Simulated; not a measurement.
# Cl4F12, r2SCAN: a self-consistent calculation at fixed positions

Program: an electronic-structure code (development build), plane waves with its own PAW datasets. The cell matches entry 1529706 of the Crystallography Open Database, at 1.014 times its volume per atom.

## Input

Lengths are in Å, energies in eV and positions fractional. Keys for the starting density, mixing and convergence are left out.

```yaml
crystal:
  lattice:
    - [8.859884, 0.0, 0.0]
    - [0.0, 6.117539, 0.0]
    - [0.0, 0.0, 4.540439]
  atoms:
    - { symbol: Cl, position: [0.1582, 0.25, 0.379] }
    - { symbol: Cl, position: [0.3418, 0.75, 0.879] }
    - { symbol: Cl, position: [0.6582, 0.25, 0.121] }
    - { symbol: Cl, position: [0.8418, 0.75, 0.621] }
    - { symbol: F, position: [0.0422, 0.25, 0.101] }
    - { symbol: F, position: [0.4578, 0.75, 0.601] }
    - { symbol: F, position: [0.5422, 0.25, 0.399] }
    - { symbol: F, position: [0.9578, 0.75, 0.899] }
    - { symbol: F, position: [0.1517, 0.5315, 0.3634] }
    - { symbol: F, position: [0.3483, 0.4685, 0.8634] }
    - { symbol: F, position: [0.6517, 0.9685, 0.1366] }
    - { symbol: F, position: [0.8483, 0.0315, 0.6366] }
    - { symbol: F, position: [0.8483, 0.4685, 0.6366] }
    - { symbol: F, position: [0.6517, 0.5315, 0.1366] }
    - { symbol: F, position: [0.3483, 0.0315, 0.8634] }
    - { symbol: F, position: [0.1517, 0.9685, 0.3634] }
kpoints:
  mp_grid: { grid: [2, 3, 4], shift: [0.5, 0.0, 0.5] }
magnetization:
  spin_polarized: false
scf:
  occupations: { method: fermi_dirac }
  lower_state_search: "off"
hamiltonian:
  pseudopotentials: { kind: paw }
  xc: r2scan
basis:
  ecutwfc: 500
```

## Result

- Free energy: -14026.9911 eV per cell, -876.6869 eV per atom (its zero depends on the PAW datasets)
- Energy extrapolated to zero smearing: -14026.9911 eV per cell
- Valence electrons: 112
- k-points at the start of the run: 4
- Spin: not polarised

Electrons near each atom are the smooth valence density's integral over a sphere (radii in Å: Cl 1.28, F 0.96). The spheres may overlap, only waves up to 11 Å⁻¹ are summed, and the values aren't ionic charges.

| Atom | Electrons |
|---|---|
| Cl 1 | 6.99 |
| Cl 2 | 6.99 |
| Cl 3 | 6.99 |
| Cl 4 | 6.99 |
| F 5 | 6.71 |
| F 6 | 6.71 |
| F 7 | 6.71 |
| F 8 | 6.71 |
| F 9 | 6.70 |
| F 10 | 6.70 |
| F 11 | 6.70 |
| F 12 | 6.70 |
| F 13 | 6.70 |
| F 14 | 6.70 |
| F 15 | 6.70 |
| F 16 | 6.70 |

Long-wave Fourier components of the smooth valence density, as its integral over the cell times exp(-iG·r), in electrons:

| h k l | d, Å | Re | Im |
|---|---|---|---|
| 2 0 0 | 4.430 | -2.73 | 0.00 |
| 1 0 1 | 4.041 | -6.75 | 0.00 |
| 1 0 -1 | 4.041 | -6.75 | 0.00 |
| 0 1 1 | 3.646 | -17.6 | 0.00 |
| 0 1 -1 | 3.646 | 17.6 | 0.00 |
| 2 1 0 | 3.588 | -17.2 | 0.00 |
| 2 -1 0 | 3.588 | 17.2 | 0.00 |
| 1 1 1 | 3.372 | -0.67 | 0.00 |
| 1 1 -1 | 3.372 | -0.67 | 0.00 |
| 1 -1 1 | 3.372 | 0.67 | 0.00 |
| 1 -1 -1 | 3.372 | 0.67 | 0.00 |
| 2 0 1 | 3.171 | -46.4 | 0.00 |
| 2 0 -1 | 3.171 | 46.4 | 0.00 |
| 0 2 0 | 3.059 | 5.84 | 0.00 |

This state isn't known to be the ground state.
